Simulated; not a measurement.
# MnGa2, HSE06: a self-consistent calculation at fixed positions

Program: an electronic-structure code (development build), plane waves with its own PAW datasets. The cell is a known structure type with other elements put in, at an estimated volume. It was generated, and needn't be a real material.

## Input

Lengths are in Å, energies in eV and positions fractional. Keys for the starting density, mixing and convergence are left out.

```yaml
crystal:
  lattice:
    - [3.343195, 0.0, 0.0]
    - [-1.671598, 2.895292, 0.0]
    - [0.0, -1.930192, 5.28175]
  atoms:
    - { symbol: Mn, position: [0.0, 0.0, 0.0] }
    - { symbol: Ga, position: [0.25, 0.5, 0.75] }
    - { symbol: Ga, position: [0.75, 0.5, 0.25] }
kpoints:
  mp_grid: { grid: [4, 4, 2], shift: [0, 0, 0] }
magnetization:
  spin_polarized: false
scf:
  occupations: { method: gaussian, width: 0.0127 }
hamiltonian:
  pseudopotentials: { kind: paw }
  xc: hse06
basis:
  ecutwfc: 420
```

## Result

The hybrid ran on the mesh above. Its free energy and density were then corrected to a 6×7×4 mesh, by adding the change that a PBE run showed between the two meshes.

- Free energy: -11461.4777 eV per cell, -3820.4926 eV per atom (its zero depends on the PAW datasets)
- Valence electrons: 41
- k-points at the start of the run: 14
- Spin: not polarised

Electrons near each atom are the smooth valence density's integral over a sphere (radii in Å: Mn 1.40, Ga 1.40). The spheres may overlap, only waves up to 11 Å⁻¹ are summed, and the values aren't ionic charges.

| Atom | Electrons |
|---|---|
| Mn 1 | 14.87 |
| Ga 2 | 12.09 |
| Ga 3 | 12.09 |

Long-wave Fourier components of the smooth valence density, as its integral over the cell times exp(-iG·r), in electrons:

| h k l | d, Å | Re | Im |
|---|---|---|---|
| 0 0 1 | 5.282 | 13.3 | 0.00 |
| 1 -1 0 | 2.848 | 10.1 | 0.00 |
| 0 1 -1 | 2.848 | 10.1 | 0.00 |
| 1 0 0 | 2.848 | 10.1 | 0.00 |
| 0 1 0 | 2.719 | -7.29 | 0.00 |
| 1 0 -1 | 2.719 | -7.28 | 0.00 |
| 1 -1 1 | 2.719 | -7.28 | 0.00 |
| 0 0 2 | 2.641 | -7.43 | 0.00 |
| 1 0 1 | 2.337 | 24.1 | 0.00 |
| 1 -1 -1 | 2.337 | 24.1 | 0.00 |
| 0 1 -2 | 2.337 | 24.1 | 0.00 |
| 0 1 1 | 2.138 | 7.82 | 0.00 |
| 1 0 -2 | 2.138 | 7.84 | 0.00 |
| 1 -1 2 | 2.138 | 7.84 | 0.00 |

This state isn't known to be the ground state.
